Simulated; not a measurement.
# VCl2, a composed functional: a self-consistent calculation at fixed positions

Program: an electronic-structure code (development build), plane waves with its own PAW datasets. The cell is a known structure type with other elements put in, at an estimated volume. It was generated, and needn't be a real material.

## Input

Lengths are in Å, energies in eV and positions fractional. Keys for the starting density, mixing and convergence are left out.

```yaml
crystal:
  lattice:
    - [1.80514458, 3.12660023, 0.0]
    - [-1.80514458, 3.12660023, 0.0]
    - [0.0, -2.08439649, 5.89613491]
  atoms:
    - { symbol: V, position: [0.0, 0.0, 0.0] }
    - { symbol: Cl, position: [0.25, 0.25, 0.75] }
    - { symbol: Cl, position: [0.75, 0.75, 0.25] }
kpoints:
  mp_grid: { grid: [6, 6, 3], shift: [0.5, 0.5, 0.0] }
magnetization:
  spin_polarized: false
scf:
  occupations: { method: fermi_dirac, width: 0.0335 }
  lower_state_search: "off"
hamiltonian:
  pseudopotentials: { kind: paw }
  xc: { exchange: pbe, correlation: none }
basis:
  ecutwfc: 420
```

## Result

- Free energy: -5009.8249 eV per cell, -1669.9416 eV per atom (its zero depends on the PAW datasets)
- Energy extrapolated to zero smearing: -5009.8153 eV per cell
- Valence electrons: 27
- k-points at the start of the run: 33
- Spin: not polarised

Electrons near each atom are the smooth valence density's integral over a sphere (radii in Å: V 1.40, Cl 1.28). The spheres may overlap, only waves up to 11 Å⁻¹ are summed, and the values aren't ionic charges.

| Atom | Electrons |
|---|---|
| V 1 | 11.82 |
| Cl 2 | 6.23 |
| Cl 3 | 6.23 |

Long-wave Fourier components of the smooth valence density, as the integral over the cell of the density times exp(-iG·r), in electrons:

| h k l | d, Å | Re | Im |
|---|---|---|---|
| 0 0 1 | 5.896 | 11.2 | 0.00 |
| 0 1 0 | 3.079 | 8.44 | 0.00 |
| 1 1 -1 | 3.079 | 8.44 | 0.00 |
| 1 0 0 | 3.079 | 8.44 | 0.00 |
| 0 0 2 | 2.948 | 1.40 | 0.00 |
| 0 1 -1 | 2.948 | 1.40 | 0.00 |
| 1 1 0 | 2.948 | 1.40 | 0.00 |
| 1 0 -1 | 2.948 | 1.40 | 0.00 |
| 0 1 1 | 2.553 | 12.6 | 0.00 |
| 1 1 -2 | 2.553 | 12.6 | 0.00 |
| 1 0 1 | 2.553 | 12.6 | 0.00 |
| 0 1 -2 | 2.343 | 6.73 | 0.00 |
| 1 0 -2 | 2.343 | 6.73 | 0.00 |
| 1 1 1 | 2.343 | 6.73 | 0.00 |

This state isn't known to be the ground state.
